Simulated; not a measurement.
# Au2Rb2Te2, a composed functional: a self-consistent calculation at fixed positions

Program: an electronic-structure code (development build), plane waves with its own PAW datasets. The cell is a known structure type with other elements put in, then strained and with its atoms displaced. It was generated, and needn't be a real material.

## Input

Lengths are in Å, energies in eV and positions fractional. Keys for the starting density, mixing and convergence are left out.

```yaml
crystal:
  lattice:
    - [2.430776, 4.164227, 0.018789]
    - [-2.483312, 4.194559, 0.014355]
    - [0.0093, 0.040133, 10.147812]
  atoms:
    - { symbol: Au, position: [0.365517, 0.324124, 0.240398] }
    - { symbol: Au, position: [0.666585, 0.64346, 0.753762] }
    - { symbol: Rb, position: [0.00361, 0.989288, 0.009854] }
    - { symbol: Rb, position: [0.019561, 0.970759, 0.510496] }
    - { symbol: Te, position: [0.37344, 0.294688, 0.765507] }
    - { symbol: Te, position: [0.657491, 0.66118, 0.245396] }
kpoints:
  mp_grid: { grid: [4, 4, 2], shift: [0.5, 0.5, 0.5] }
magnetization:
  spin_polarized: false
scf:
  occupations: { method: fermi_dirac }
  lower_state_search: "off"
hamiltonian:
  pseudopotentials: { kind: paw }
  xc: { exchange: rpw86, correlation: pbe }
basis:
  ecutwfc: 420
```

## Result

- Free energy: -47133.1207 eV per cell, -7855.5201 eV per atom (its zero depends on the PAW datasets)
- Energy extrapolated to zero smearing: -47133.1191 eV per cell
- Valence electrons: 88
- k-points at the start of the run: 16
- Spin: not polarised

Electrons near each atom are the smooth valence density's integral over a sphere (radii in Å: Au 1.40, Rb 1.40, Te 1.40). The spheres may overlap, only waves up to 11 Å⁻¹ are summed, and the values aren't ionic charges.

| Atom | Electrons |
|---|---|
| Au 1 | 17.80 |
| Au 2 | 17.79 |
| Rb 3 | 7.46 |
| Rb 4 | 7.44 |
| Te 5 | 14.11 |
| Te 6 | 14.12 |

Long-wave Fourier components of the smooth valence density, as the integral over the cell of the density times exp(-iG·r), in electrons:

| h k l | d, Å | Re | Im |
|---|---|---|---|
| 0 0 1 | 10.148 | 3.46 | -0.01 |
| 0 0 2 | 5.074 | -44.4 | -1.08 |
| 0 1 0 | 4.259 | -13.9 | -1.51 |
| 1 0 0 | 4.213 | -20.5 | 2.35 |
| 1 1 0 | 4.179 | -10.1 | 0.15 |
| 0 1 1 | 3.931 | -4.10 | -1.45 |
| 0 1 -1 | 3.924 | 2.13 | -2.42 |
| 1 0 1 | 3.899 | -6.73 | 0.30 |
| 1 0 -1 | 3.883 | 3.44 | -0.95 |
| 1 1 1 | 3.875 | 4.85 | 0.29 |
| 1 1 -1 | 3.853 | -7.05 | 1.84 |
| 0 0 3 | 3.382 | -7.01 | 0.27 |
| 0 1 2 | 3.266 | 31.2 | 2.32 |
| 0 1 -2 | 3.258 | 29.7 | 4.47 |

This state isn't known to be the ground state.
